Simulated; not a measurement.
# W4Li4O15Ni2, a composed functional: a self-consistent calculation at fixed positions

Program: an electronic-structure code (development build), plane waves with its own PAW datasets. The cell is a crystal's, with a point defect. It was generated, and needn't be a real material.

## Input

Lengths are in Å, energies in eV and positions fractional. Keys for the starting density, mixing and convergence are left out.

```yaml
crystal:
  lattice:
    - [7.385396, 5.063153, -0.002414]
    - [-2.392043, 5.050933, 0.001299]
    - [0.150952, 2.184756, 5.413472]
  atoms:
    - { symbol: W, position: [0.130206, 0.395113, 0.664361] }
    - { symbol: W, position: [0.642565, 0.902725, 0.65962] }
    - { symbol: W, position: [0.377416, 0.107342, 0.325677] }
    - { symbol: W, position: [0.872104, 0.59891, 0.334555] }
    - { symbol: Li, position: [0.022001, 0.058096, 0.247894] }
    - { symbol: Li, position: [0.511026, 0.570727, 0.262102] }
    - { symbol: Li, position: [0.486047, 0.446516, 0.737225] }
    - { symbol: Li, position: [0.980841, 0.941308, 0.749157] }
    - { symbol: O, position: [0.482647, 0.747045, 0.927087] }
    - { symbol: O, position: [0.987042, 0.260259, 0.91568] }
    - { symbol: O, position: [0.015364, 0.760918, 0.061703] }
    - { symbol: O, position: [0.519614, 0.250104, 0.069561] }
    - { symbol: O, position: [0.249369, 0.504142, 0.801046] }
    - { symbol: O, position: [0.758355, 0.988009, 0.811601] }
    - { symbol: O, position: [0.238135, 0.015439, 0.188444] }
    - { symbol: O, position: [0.741553, 0.52436, 0.1799] }
    - { symbol: O, position: [0.768289, 0.933318, 0.335784] }
    - { symbol: O, position: [0.223829, 0.039368, 0.67878] }
    - { symbol: O, position: [0.735655, 0.542655, 0.645466] }
    - { symbol: O, position: [0.014247, 0.721605, 0.55174] }
    - { symbol: O, position: [0.516665, 0.211194, 0.533413] }
    - { symbol: O, position: [0.485722, 0.802141, 0.452249] }
    - { symbol: O, position: [0.967805, 0.300851, 0.460836] }
    - { symbol: Ni, position: [0.260962, 0.747377, 0.996329] }
    - { symbol: Ni, position: [0.739539, 0.259132, 0.00268] }
kpoints:
  mp_grid: { grid: [2, 4, 4], shift: [0.5, 0.0, 0.0] }
magnetization:
  spin_polarized: false
scf:
  occupations: { method: fermi_dirac, width: 0.0213 }
  lower_state_search: "off"
hamiltonian:
  pseudopotentials: { kind: paw }
  xc: { exchange: { b88: 0.6, rpw86: 0.4 }, correlation: pbesol }
basis:
  ecutwfc: 420
```

## Result

- Free energy: -62933.1616 eV per cell, -2517.3265 eV per atom (its zero depends on the PAW datasets)
- Energy extrapolated to zero smearing: -62933.1515 eV per cell
- Valence electrons: 194
- k-points at the start of the run: 16
- Spin: not polarised

Electrons near each atom are the smooth valence density's integral over a sphere (radii in Å: W 1.40, Li 1.40, O 0.95, Ni 1.38). The spheres may overlap, only waves up to 11 Å⁻¹ are summed, and the values aren't ionic charges.

| Atom | Electrons |
|---|---|
| W 1 | 13.55 |
| W 2 | 13.50 |
| W 3 | 13.38 |
| W 4 | 13.95 |
| Li 5 | 3.57 |
| Li 6 | 3.58 |
| Li 7 | 3.42 |
| Li 8 | 3.94 |
| O 9 | 5.73 |
| O 10 | 5.80 |
| O 11 | 5.75 |
| O 12 | 5.83 |
| O 13 | 5.80 |
| O 14 | 5.84 |
| O 15 | 5.72 |
| O 16 | 5.77 |
| O 17 | 5.83 |
| O 18 | 5.71 |
| O 19 | 5.81 |
| O 20 | 5.74 |
| O 21 | 5.76 |
| O 22 | 5.79 |
| O 23 | 5.87 |
| Ni 24 | 17.58 |
| Ni 25 | 17.57 |

Long-wave Fourier components of the smooth valence density, as its integral over the cell times exp(-iG·r), in electrons:

| h k l | d, Å | Re | Im |
|---|---|---|---|
| 1 0 0 | 8.674 | -0.37 | 7.38 |
| 0 0 1 | 5.413 | 8.29 | 5.13 |
| 0 1 0 | 5.260 | 4.22 | 2.79 |
| 1 0 1 | 5.053 | 3.31 | -2.21 |
| 1 1 0 | 4.687 | -4.79 | -4.74 |
| 0 1 1 | 4.517 | -1.81 | -4.85 |
| 1 1 1 | 4.466 | 43.5 | 2.56 |
| 2 0 0 | 4.337 | -19.7 | -1.29 |
| 1 -1 0 | 4.330 | -27.0 | -6.20 |
| 1 0 -1 | 4.238 | -7.62 | -7.05 |
| 2 0 1 | 3.759 | 0.15 | -5.73 |
| 1 -1 -1 | 3.664 | 13.5 | 0.26 |
| 2 1 1 | 3.584 | -2.53 | 3.44 |
| 2 1 0 | 3.503 | -7.67 | -3.39 |

This state isn't known to be the ground state.
